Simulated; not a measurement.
# Br4Os, PBE: a self-consistent calculation at fixed positions

Program: an electronic-structure code (development build), plane waves with its own PAW datasets. The cell is a known structure type with other elements put in, at an estimated volume. It was generated, and needn't be a real material.

## Input

Lengths are in Å, energies in eV and positions fractional. Keys for the starting density, mixing and convergence are left out.

```yaml
crystal:
  lattice:
    - [4.195416, 4.405478, 0.0]
    - [4.195416, -4.405478, 0.0]
    - [0.0, 0.0, -3.767356]
  atoms:
    - { symbol: Br, position: [0.1894, 0.8106, 0.5] }
    - { symbol: Br, position: [0.8106, 0.1894, 0.5] }
    - { symbol: Os, position: [0.0, 0.0, 0.0] }
    - { symbol: Br, position: [0.2852, 0.2852, 0.0] }
    - { symbol: Br, position: [0.7148, 0.7148, 0.0] }
kpoints:
  mp_grid: { grid: [3, 3, 5], shift: [0.5, 0.5, 0.0] }
magnetization:
  spin_polarized: false
scf:
  occupations: { method: fermi_dirac, width: 0.0484 }
  lower_state_search: "off"
hamiltonian:
  pseudopotentials: { kind: paw }
  xc: pbe
basis:
  ecutwfc: 420
```

## Result

- Free energy: -22517.6415 eV per cell, -4503.5283 eV per atom (its zero depends on the PAW datasets)
- Energy extrapolated to zero smearing: -22517.6179 eV per cell
- Valence electrons: 44
- k-points at the start of the run: 12
- Spin: not polarised

Electrons near each atom are the smooth valence density's integral over a sphere (radii in Å: Br 1.40, Os 1.40). The spheres may overlap, only waves up to 11 Å⁻¹ are summed, and the values aren't ionic charges.

| Atom | Electrons |
|---|---|
| Br 1 | 6.13 |
| Br 2 | 6.13 |
| Os 3 | 14.86 |
| Br 4 | 6.10 |
| Br 5 | 6.10 |

Long-wave Fourier components of the smooth valence density, as its integral over the cell times exp(-iG·r), in electrons:

| h k l | d, Å | Re | Im |
|---|---|---|---|
| 0 1 0 | 6.076 | 15.3 | 0.00 |
| 1 0 0 | 6.076 | 15.3 | 0.00 |
| 1 -1 0 | 4.405 | 14.6 | 0.00 |
| 1 1 0 | 4.195 | 12.2 | 0.00 |
| 0 0 1 | 3.767 | 10.8 | 0.00 |
| 0 1 1 | 3.202 | 5.89 | 0.00 |
| 0 1 -1 | 3.202 | 5.89 | 0.00 |
| 1 0 1 | 3.202 | 5.89 | 0.00 |
| 1 0 -1 | 3.202 | 5.89 | 0.00 |
| 0 2 0 | 3.038 | -0.19 | 0.00 |
| 2 0 0 | 3.038 | -0.19 | 0.00 |
| 1 -1 1 | 2.863 | 17.4 | 0.00 |
| 1 -1 -1 | 2.863 | 17.4 | 0.00 |
| 1 1 1 | 2.803 | -1.02 | 0.00 |

This state isn't known to be the ground state.
